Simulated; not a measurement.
# Cl2, BLYP: a self-consistent calculation at fixed positions

Program: an electronic-structure code (development build), plane waves with its own PAW datasets. The system is an isolated atom, molecule or cluster in a periodic box.

## Input

Lengths are in Å, energies in eV and positions fractional. Keys for the starting density, mixing and convergence are left out.

```yaml
crystal:
  lattice:
    - [12.967741, 0.0, 0.0]
    - [0.0, 10.893881, 0.0]
    - [0.0, 0.0, 12.602093]
  atoms:
    - { symbol: Cl, position: [0.317235, 0.879147, 0.600844] }
    - { symbol: Cl, position: [0.228687, 0.046135, 0.741189] }
kpoints:
  mp_grid: { grid: [1, 1, 1], shift: [0.0, 0.0, 0.0] }
magnetization:
  spin_polarized: false
scf:
  occupations: { method: gaussian, width: 0.0212 }
  lower_state_search: "off"
hamiltonian:
  pseudopotentials: { kind: paw }
  xc: blyp
basis:
  ecutwfc: 420
```

## Result

- Free energy: -2167.5029 eV per cell, -1083.7514 eV per atom (its zero depends on the PAW datasets)
- Energy extrapolated to zero smearing: -2167.5029 eV per cell
- Valence electrons: 14
- k-points at the start of the run: 1
- Spin: not polarised

Electrons near each atom are the smooth valence density's integral over a sphere (radii in Å: Cl 1.28). The spheres may overlap, only waves up to 11 Å⁻¹ are summed, and the values aren't ionic charges.

| Atom | Electrons |
|---|---|
| Cl 1 | 5.80 |
| Cl 2 | 5.80 |

Long-wave Fourier components of the smooth valence density, as its integral over the cell times exp(-iG·r), in electrons:

| h k l | d, Å | Re | Im |
|---|---|---|---|
| 1 0 0 | 12.968 | -1.86 | -12.8 |
| 0 0 1 | 12.602 | -5.79 | 10.7 |
| 0 1 0 | 10.894 | 11.2 | 2.67 |
| 1 0 1 | 9.037 | 11.9 | 4.36 |
| 1 0 -1 | 9.037 | -7.81 | 5.83 |
| 1 1 0 | 8.341 | 1.11 | -12.2 |
| 1 -1 0 | 8.341 | -3.29 | -8.26 |
| 0 1 1 | 8.241 | -4.88 | 5.45 |
| 0 1 -1 | 8.241 | -3.25 | -12.1 |
| 1 1 1 | 6.956 | 7.85 | 5.22 |
| 1 1 -1 | 6.956 | -10.9 | 4.68 |
| 1 -1 1 | 6.956 | 11.2 | 1.32 |
| 1 -1 -1 | 6.956 | -2.59 | 3.10 |
| 2 0 0 | 6.484 | -9.68 | 2.87 |

This state isn't known to be the ground state.
